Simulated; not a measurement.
# Cs2S4Ag6, PBE: a self-consistent calculation at fixed positions

Program: an electronic-structure code (development build), plane waves with its own PAW datasets. The cell is strained, with displaced atoms. It was generated, and needn't be a real material.

## Input

Lengths are in Å, energies in eV and positions fractional. Keys for the starting density, mixing and convergence are left out.

```yaml
crystal:
  lattice:
    - [0.004305, 4.328338, -0.000425]
    - [8.088333, -2.156119, -0.012474]
    - [3.523031, 0.004304, -8.273055]
  atoms:
    - { symbol: Cs, position: [0.147873, 0.279606, 0.949906] }
    - { symbol: Cs, position: [0.857741, 0.735039, 0.030173] }
    - { symbol: S, position: [0.210577, 0.380176, 0.305039] }
    - { symbol: S, position: [0.78152, 0.615814, 0.684678] }
    - { symbol: Ag, position: [0.588889, 0.190839, 0.345495] }
    - { symbol: Ag, position: [0.404177, 0.808259, 0.663507] }
    - { symbol: Ag, position: [0.677909, 0.392243, 0.562792] }
    - { symbol: Ag, position: [0.309346, 0.606837, 0.437963] }
    - { symbol: Ag, position: [0.041955, 0.109299, 0.618165] }
    - { symbol: Ag, position: [0.960646, 0.89351, 0.393516] }
    - { symbol: S, position: [0.511683, 0.056139, 0.747274] }
    - { symbol: S, position: [0.442438, 0.927008, 0.24819] }
kpoints:
  mp_grid: { grid: [4, 3, 2], shift: [0.0, 0.0, 0.0] }
magnetization:
  spin_polarized: false
scf:
  occupations: { method: fermi_dirac }
  lower_state_search: "off"
hamiltonian:
  pseudopotentials: { kind: paw }
  xc: pbe
basis:
  ecutwfc: 420
```

## Result

- Free energy: -60497.3266 eV per cell, -5041.4439 eV per atom (its zero depends on the PAW datasets)
- Energy extrapolated to zero smearing: -60497.3200 eV per cell
- Valence electrons: 156
- k-points at the start of the run: 14
- Spin: not polarised

Electrons near each atom are the smooth valence density's integral over a sphere (radii in Å: Cs 1.40, S 1.32, Ag 1.40). The spheres may overlap, only waves up to 11 Å⁻¹ are summed, and the values aren't ionic charges.

| Atom | Electrons |
|---|---|
| Cs 1 | 6.69 |
| Cs 2 | 6.70 |
| S 3 | 5.25 |
| S 4 | 5.29 |
| Ag 5 | 18.03 |
| Ag 6 | 18.08 |
| Ag 7 | 18.10 |
| Ag 8 | 18.09 |
| Ag 9 | 18.13 |
| Ag 10 | 18.10 |
| S 11 | 5.45 |
| S 12 | 5.38 |

Long-wave Fourier components of the smooth valence density, as the integral over the cell of the density times exp(-iG·r), in electrons:

| h k l | d, Å | Re | Im |
|---|---|---|---|
| 0 0 1 | 8.268 | -69.0 | 2.37 |
| 0 1 0 | 7.439 | 12.5 | 0.24 |
| 0 1 1 | 7.086 | -5.14 | 1.31 |
| 0 1 -1 | 4.689 | 2.63 | -0.02 |
| 0 1 2 | 4.427 | -20.1 | 0.48 |
| 1 0 0 | 4.158 | -8.14 | -2.48 |
| 1 -1 0 | 4.154 | -1.86 | -1.21 |
| 0 0 2 | 4.134 | 8.19 | 0.73 |
| 0 2 1 | 4.038 | -5.09 | 0.63 |
| 1 0 1 | 3.890 | 8.75 | 0.26 |
| 1 -1 -1 | 3.887 | 9.76 | 0.43 |
| 0 2 0 | 3.719 | -11.3 | 1.11 |
| 1 0 -1 | 3.561 | 4.90 | 0.02 |
| 1 -1 1 | 3.559 | -1.85 | 2.28 |

This state isn't known to be the ground state.
